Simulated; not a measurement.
# B2Sr2P4K4, a composed functional: a self-consistent calculation at fixed positions

Program: an electronic-structure code (development build), plane waves with its own PAW datasets. The cell is a known structure type with other elements put in, at an estimated volume, with no exact symmetry. It was generated, and needn't be a real material.

## Input

Lengths are in Å, energies in eV and positions fractional. Keys for the starting density, mixing and convergence are left out.

```yaml
crystal:
  lattice:
    - [0.07045451, -0.01609234, 6.36383611]
    - [6.56527977, 0.05914102, 0.07278724]
    - [3.31220487, 7.20478633, -3.1637388]
  atoms:
    - { symbol: B, position: [0.742736, 0.506703, 0.971079] }
    - { symbol: B, position: [0.293612, 0.489082, 0.014124] }
    - { symbol: Sr, position: [0.22967, 0.014823, 0.006281] }
    - { symbol: Sr, position: [0.751536, 0.976789, 0.993009] }
    - { symbol: P, position: [0.582215, 0.603926, 0.192218] }
    - { symbol: P, position: [0.4452, 0.404682, 0.824392] }
    - { symbol: P, position: [0.923619, 0.769588, 0.821686] }
    - { symbol: P, position: [0.0886, 0.205493, 0.188471] }
    - { symbol: K, position: [0.811742, 0.447111, 0.627757] }
    - { symbol: K, position: [0.177139, 0.581695, 0.35181] }
    - { symbol: K, position: [0.655843, 0.057565, 0.357811] }
    - { symbol: K, position: [0.310305, 0.946107, 0.631814] }
kpoints:
  mp_grid: { grid: [3, 3, 3], shift: [0.0, 0.5, 0.0] }
magnetization:
  spin_polarized: false
scf:
  occupations: { method: fermi_dirac }
  lower_state_search: "off"
hamiltonian:
  pseudopotentials: { kind: paw }
  xc: { exchange: r2scan, correlation: pbe }
basis:
  ecutwfc: 500
```

## Result

- Free energy: -16630.0829 eV per cell, -1385.8402 eV per atom (its zero depends on the PAW datasets)
- Energy extrapolated to zero smearing: -16630.0250 eV per cell
- Valence electrons: 82
- k-points at the start of the run: 14
- Spin: not polarised

Electrons near each atom are the smooth valence density's integral over a sphere (radii in Å: B 1.15, Sr 1.40, P 1.39, K 1.40). The spheres may overlap, only waves up to 11 Å⁻¹ are summed, and the values aren't ionic charges.

| Atom | Electrons |
|---|---|
| B 1 | 2.29 |
| B 2 | 2.22 |
| Sr 3 | 8.24 |
| Sr 4 | 8.24 |
| P 5 | 4.46 |
| P 6 | 4.53 |
| P 7 | 4.47 |
| P 8 | 4.44 |
| K 9 | 7.88 |
| K 10 | 7.87 |
| K 11 | 7.86 |
| K 12 | 7.86 |

Long-wave Fourier components of the smooth valence density, as its integral over the cell times exp(-iG·r), in electrons:

| h k l | d, Å | Re | Im |
|---|---|---|---|
| 0 0 1 | 7.166 | 8.68 | -1.13 |
| 0 1 1 | 6.009 | 6.16 | -0.91 |
| 0 1 0 | 5.927 | 6.18 | 1.73 |
| 1 0 -1 | 5.827 | 3.02 | -0.30 |
| 1 0 0 | 5.804 | -0.77 | 0.03 |
| 1 1 0 | 4.620 | -0.77 | -0.77 |
| 1 -1 -1 | 4.518 | 1.40 | 0.29 |
| 1 1 1 | 3.899 | 9.73 | 1.77 |
| 0 1 2 | 3.896 | 8.55 | -0.82 |
| 1 1 -1 | 3.867 | -7.40 | 0.55 |
| 1 -1 -2 | 3.850 | 11.5 | 0.71 |
| 1 0 -2 | 3.830 | 2.46 | 1.57 |
| 0 1 -1 | 3.830 | 8.43 | 0.57 |
| 1 0 1 | 3.811 | -1.09 | 0.59 |

This state isn't known to be the ground state.
